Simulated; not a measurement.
# Te4I2, a composed functional: a self-consistent calculation at fixed positions

Program: an electronic-structure code (development build), plane waves with its own PAW datasets. The cell is disordered. It was generated, and needn't be a real material.

## Input

Lengths are in Å, energies in eV and positions fractional. Keys for the starting density, mixing and convergence are left out.

```yaml
crystal:
  lattice:
    - [6.311491, -0.505873, 0.125803]
    - [-0.383449, 6.735399, -0.556367]
    - [0.603652, -1.163134, 5.784067]
  atoms:
    - { symbol: Te, position: [0.388725, 0.80295, 0.187664] }
    - { symbol: Te, position: [0.091265, 0.818153, 0.693814] }
    - { symbol: Te, position: [0.153884, 0.341053, 0.873248] }
    - { symbol: Te, position: [0.486896, 0.320965, 0.267283] }
    - { symbol: I, position: [0.691623, 0.485904, 0.783059] }
    - { symbol: I, position: [0.610459, 0.975522, 0.713469] }
kpoints:
  mp_grid: { grid: [3, 3, 3], shift: [0.5, 0.0, 0.0] }
magnetization:
  spin_polarized: false
scf:
  occupations: { method: fermi_dirac, width: 0.0562 }
  lower_state_search: "off"
hamiltonian:
  pseudopotentials: { kind: paw }
  xc: { exchange: r2scan, correlation: pbe }
basis:
  ecutwfc: 500
```

## Result

- Free energy: -43028.6407 eV per cell, -7171.4401 eV per atom (its zero depends on the PAW datasets)
- Energy extrapolated to zero smearing: -43028.6135 eV per cell
- Valence electrons: 98
- k-points at the start of the run: 14
- Spin: not polarised

Electrons near each atom are the smooth valence density's integral over a sphere (radii in Å: Te 1.40, I 1.40). The spheres may overlap, only waves up to 11 Å⁻¹ are summed, and the values aren't ionic charges.

| Atom | Electrons |
|---|---|
| Te 1 | 13.79 |
| Te 2 | 13.80 |
| Te 3 | 13.82 |
| Te 4 | 13.82 |
| I 5 | 14.99 |
| I 6 | 15.01 |

Long-wave Fourier components of the smooth valence density, as its integral over the cell times exp(-iG·r), in electrons:

| h k l | d, Å | Re | Im |
|---|---|---|---|
| 0 1 0 | 6.461 | -3.34 | 2.45 |
| 1 0 0 | 6.239 | -21.5 | -5.61 |
| 0 0 1 | 5.661 | 8.08 | 24.4 |
| 0 1 -1 | 4.967 | -5.96 | -7.93 |
| 1 -1 0 | 4.742 | -6.60 | -7.99 |
| 1 0 1 | 4.425 | -14.5 | 13.6 |
| 1 1 0 | 4.271 | 1.20 | 1.13 |
| 1 -1 1 | 4.255 | 3.11 | 10.7 |
| 1 0 -1 | 3.993 | 14.5 | -26.0 |
| 0 1 1 | 3.786 | -12.9 | -4.26 |
| 1 1 -1 | 3.598 | -6.05 | 0.55 |
| 1 1 1 | 3.248 | -5.80 | -20.3 |
| 0 2 0 | 3.230 | -3.86 | 35.4 |
| 1 -1 -1 | 3.226 | 0.40 | 8.38 |

This state isn't known to be the ground state.
